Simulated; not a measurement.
# La2Si4Al2, a composed functional: a self-consistent calculation at fixed positions

Program: an electronic-structure code (development build), plane waves with its own PAW datasets. The cell is strained, with displaced atoms. It was generated, and needn't be a real material.

## Input

Lengths are in Å, energies in eV and positions fractional. Keys for the starting density, mixing and convergence are left out.

```yaml
crystal:
  lattice:
    - [2.133682, 3.705325, -9.2e-05]
    - [-2.150577, 3.715079, -0.0031]
    - [0.008201, -0.005024, 11.713515]
  atoms:
    - { symbol: La, position: [0.994914, 0.007102, 0.184833] }
    - { symbol: La, position: [0.001153, 0.999104, 0.807956] }
    - { symbol: Si, position: [0.325699, 0.356926, 0.987246] }
    - { symbol: Si, position: [0.639179, 0.671444, 0.006647] }
    - { symbol: Si, position: [0.312762, 0.331547, 0.358026] }
    - { symbol: Si, position: [0.671134, 0.654803, 0.641733] }
    - { symbol: Al, position: [0.323015, 0.330377, 0.584141] }
    - { symbol: Al, position: [0.67716, 0.650572, 0.416554] }
kpoints:
  mp_grid: { grid: [4, 3, 1], shift: [0, 0, 0] }
magnetization:
  spin_polarized: false
scf:
  occupations: { method: fermi_dirac }
hamiltonian:
  pseudopotentials: { kind: paw }
  xc:
    exchange: pbe
    correlation: pbe
    exx: { coeff: 0.372, omega: 0.257 }
basis:
  ecutwfc: 420
```

## Result

The hybrid ran on the mesh above. Its free energy and density were then corrected to a 5×5×2 mesh, by adding the change that a PBE run showed between the two meshes.

- Free energy: -16139.9258 eV per cell, -2017.4907 eV per atom (its zero depends on the PAW datasets)
- Valence electrons: 44
- k-points at the start of the run: 7
- Spin: not polarised

Electrons near each atom are the smooth valence density's integral over a sphere (radii in Å: La 1.40, Si 1.40, Al 1.40). The spheres may overlap, only waves up to 11 Å⁻¹ are summed, and the values aren't ionic charges.

| Atom | Electrons |
|---|---|
| La 1 | 8.11 |
| La 2 | 8.13 |
| Si 3 | 3.35 |
| Si 4 | 3.35 |
| Si 5 | 3.40 |
| Si 6 | 3.42 |
| Al 7 | 2.02 |
| Al 8 | 2.02 |

Long-wave Fourier components of the smooth valence density, as the integral over the cell of the density times exp(-iG·r), in electrons:

| h k l | d, Å | Re | Im |
|---|---|---|---|
| 0 0 1 | 11.713 | 5.74 | 0.32 |
| 0 0 2 | 5.857 | -5.08 | -0.30 |
| 0 0 3 | 3.905 | -3.32 | -0.52 |
| 0 1 0 | 3.718 | 5.86 | -0.18 |
| 1 1 0 | 3.710 | 6.43 | -0.36 |
| 1 0 0 | 3.703 | 6.37 | -0.18 |
| 0 1 -1 | 3.545 | 5.48 | 0.19 |
| 0 1 1 | 3.542 | 2.39 | 0.17 |
| 1 1 -1 | 3.538 | 3.30 | -0.12 |
| 1 1 1 | 3.536 | 5.69 | 0.33 |
| 1 0 1 | 3.531 | 2.34 | -0.14 |
| 1 0 -1 | 3.530 | 4.75 | -0.07 |
| 0 1 -2 | 3.141 | -8.71 | 0.56 |
| 0 1 2 | 3.136 | -5.97 | -0.05 |

This state isn't known to be the ground state.
